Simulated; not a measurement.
# F6CoSnNa2Pb6, PBE: a self-consistent calculation at fixed positions

Program: an electronic-structure code (development build), plane waves with its own PAW datasets. The cell is a stack of two films. It was generated, and needn't be a real material.

## Input

Lengths are in Å, energies in eV and positions fractional. Keys for the starting density, mixing and convergence are left out.

```yaml
crystal:
  lattice:
    - [5.131713, 0.06178, 0.000829]
    - [-0.059864, -5.183593, -0.053621]
    - [0.002138, 0.142745, 13.409771]
  atoms:
    - { symbol: F, position: [0.650255, 0.456844, 0.2508] }
    - { symbol: F, position: [0.904707, 0.354322, 0.037986] }
    - { symbol: F, position: [0.722631, 0.974325, 0.16597] }
    - { symbol: F, position: [0.064067, 0.516455, 0.297679] }
    - { symbol: F, position: [0.284182, 0.143226, 0.160392] }
    - { symbol: F, position: [0.423122, 0.541543, 0.02341] }
    - { symbol: Co, position: [0.10636, 0.708292, 0.086764] }
    - { symbol: Sn, position: [0.564044, 0.26704, 0.089862] }
    - { symbol: Na, position: [0.408445, 0.724051, 0.396659] }
    - { symbol: Na, position: [0.386172, 0.709388, 0.740648] }
    - { symbol: Pb, position: [0.856946, 0.152854, 0.404005] }
    - { symbol: Pb, position: [0.806073, 0.173435, 0.740095] }
    - { symbol: Pb, position: [0.883964, 0.688546, 0.563711] }
    - { symbol: Pb, position: [0.817883, 0.686344, 0.909689] }
    - { symbol: Pb, position: [0.395193, 0.138069, 0.571213] }
    - { symbol: Pb, position: [0.319714, 0.216243, 0.89362] }
kpoints:
  mp_grid: { grid: [4, 4, 2], shift: [0.5, 0.0, 0.0] }
magnetization:
  spin_polarized: true
scf:
  occupations: { method: cold, width: 0.038 }
hamiltonian:
  pseudopotentials: { kind: paw }
  xc: pbe
basis:
  ecutwfc: 420
```

## Result

- Free energy: -90406.9681 eV per cell, -5650.4355 eV per atom (its zero depends on the PAW datasets)
- Energy extrapolated to zero smearing: -90406.9679 eV per cell
- Valence electrons: 175
- k-points at the start of the run: 16
- Spin: collinear
- Total spin moment of the cell: about 2.2 μB

Electrons near each atom are the smooth valence density's integral over a sphere (radii in Å: F 0.96, Co 1.39, Sn 1.40, Na 1.40, Pb 1.40). The spheres may overlap, only waves up to 11 Å⁻¹ are summed, and the values aren't ionic charges. The spin moments are the program's own, from other spheres that don't overlap.

| Atom | Electrons | Spin moment, μB |
|---|---|---|
| F 1 | 6.61 | 0.00 |
| F 2 | 6.76 | 0.01 |
| F 3 | 6.67 | 0.01 |
| F 4 | 6.60 | 0.01 |
| F 5 | 6.77 | 0.01 |
| F 6 | 6.83 | 0.01 |
| Co 7 | 15.92 | 1.98 |
| Sn 8 | 13.10 | 0.00 |
| Na 9 | 8.23 | 0.00 |
| Na 10 | 8.30 | 0.00 |
| Pb 11 | 11.82 | 0.00 |
| Pb 12 | 12.00 | 0.01 |
| Pb 13 | 11.97 | -0.01 |
| Pb 14 | 11.96 | -0.01 |
| Pb 15 | 12.01 | 0.01 |
| Pb 16 | 12.03 | 0.00 |

Long-wave Fourier components of the smooth valence density, as its integral over the cell times exp(-iG·r), in electrons:

| h k l | d, Å | Re | Im |
|---|---|---|---|
| 0 0 1 | 13.408 | 22.2 | -8.08 |
| 0 0 2 | 6.704 | 16.2 | -16.7 |
| 0 1 0 | 5.182 | -8.40 | -7.40 |
| 1 0 0 | 5.131 | -1.60 | 8.50 |
| 0 1 -1 | 4.868 | -13.9 | -11.9 |
| 0 1 1 | 4.800 | -16.2 | 5.96 |
| 1 0 -1 | 4.792 | -0.55 | -3.02 |
| 1 0 1 | 4.792 | -2.66 | -10.9 |
| 0 0 3 | 4.469 | -2.60 | -17.3 |
| 0 1 -2 | 4.142 | -4.54 | 10.8 |
| 1 0 -2 | 4.074 | 8.42 | -8.84 |
| 1 0 2 | 4.074 | -0.04 | -2.33 |
| 0 1 2 | 4.059 | -5.67 | 0.81 |
| 1 -1 0 | 3.690 | -13.6 | -15.1 |

This state isn't known to be the ground state.
